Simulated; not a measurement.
# As2IRhCa4, a composed functional: a self-consistent calculation at fixed positions

Program: an electronic-structure code (development build), plane waves with its own PAW datasets. The cell is a crystal's, with a point defect. It was generated, and needn't be a real material.

## Input

Lengths are in Å, energies in eV and positions fractional. Keys for the starting density, mixing and convergence are left out.

```yaml
crystal:
  lattice:
    - [6.402434, 3.667877, -0.002382]
    - [-2.152491, 3.699654, -0.009858]
    - [2.140461, 1.207035, 7.14354]
  atoms:
    - { symbol: As, position: [0.977678, 0.489644, 0.482806] }
    - { symbol: As, position: [0.509087, 0.011928, 0.488582] }
    - { symbol: I, position: [0.991642, 0.058734, 0.998592] }
    - { symbol: Rh, position: [0.49144, 0.529376, 0.969437] }
    - { symbol: Ca, position: [0.287374, 0.520537, 0.675762] }
    - { symbol: Ca, position: [0.761547, 0.980608, 0.699152] }
    - { symbol: Ca, position: [0.224879, 0.035945, 0.322175] }
    - { symbol: Ca, position: [0.7173, 0.50819, 0.330709] }
kpoints:
  mp_grid: { grid: [3, 4, 3], shift: [0.5, 0.0, 0.5] }
magnetization:
  spin_polarized: false
scf:
  occupations: { method: methfessel_paxton, width: 0.2781 }
  lower_state_search: "off"
hamiltonian:
  pseudopotentials: { kind: paw }
  xc: { exchange: { slater: 0.47, rpbe: 0.53 }, correlation: vwn5 }
basis:
  ecutwfc: 420
```

## Result

- Free energy: -30777.5241 eV per cell, -3847.1905 eV per atom (its zero depends on the PAW datasets)
- Energy extrapolated to zero smearing: -30777.5266 eV per cell
- Valence electrons: 104
- k-points at the start of the run: 19
- Spin: not polarised

Electrons near each atom are the smooth valence density's integral over a sphere (radii in Å: As 1.40, I 1.40, Rh 1.40, Ca 1.40). The spheres may overlap, only waves up to 11 Å⁻¹ are summed, and the values aren't ionic charges.

| Atom | Electrons |
|---|---|
| As 1 | 14.33 |
| As 2 | 14.37 |
| I 3 | 15.16 |
| Rh 4 | 15.93 |
| Ca 5 | 8.52 |
| Ca 6 | 8.52 |
| Ca 7 | 8.52 |
| Ca 8 | 8.68 |

Long-wave Fourier components of the smooth valence density, as its integral over the cell times exp(-iG·r), in electrons:

| h k l | d, Å | Re | Im |
|---|---|---|---|
| 0 0 1 | 7.144 | -12.0 | 1.22 |
| 1 0 0 | 6.978 | -2.23 | 2.89 |
| 1 0 1 | 6.075 | 0.46 | -6.15 |
| 1 0 -1 | 4.337 | 1.04 | 1.79 |
| 0 1 0 | 4.280 | -1.41 | -3.36 |
| 1 0 2 | 3.705 | -1.08 | -1.72 |
| 0 1 -1 | 3.679 | 3.36 | 0.90 |
| 0 1 1 | 3.664 | -2.80 | -2.04 |
| 1 -1 0 | 3.656 | 5.94 | 7.26 |
| 1 1 0 | 3.641 | 3.40 | -6.49 |
| 2 0 1 | 3.635 | 4.09 | 1.13 |
| 0 0 2 | 3.572 | 29.1 | 10.5 |
| 1 -1 1 | 3.513 | 19.0 | 11.9 |
| 2 0 0 | 3.489 | 21.7 | 3.62 |

This state isn't known to be the ground state.
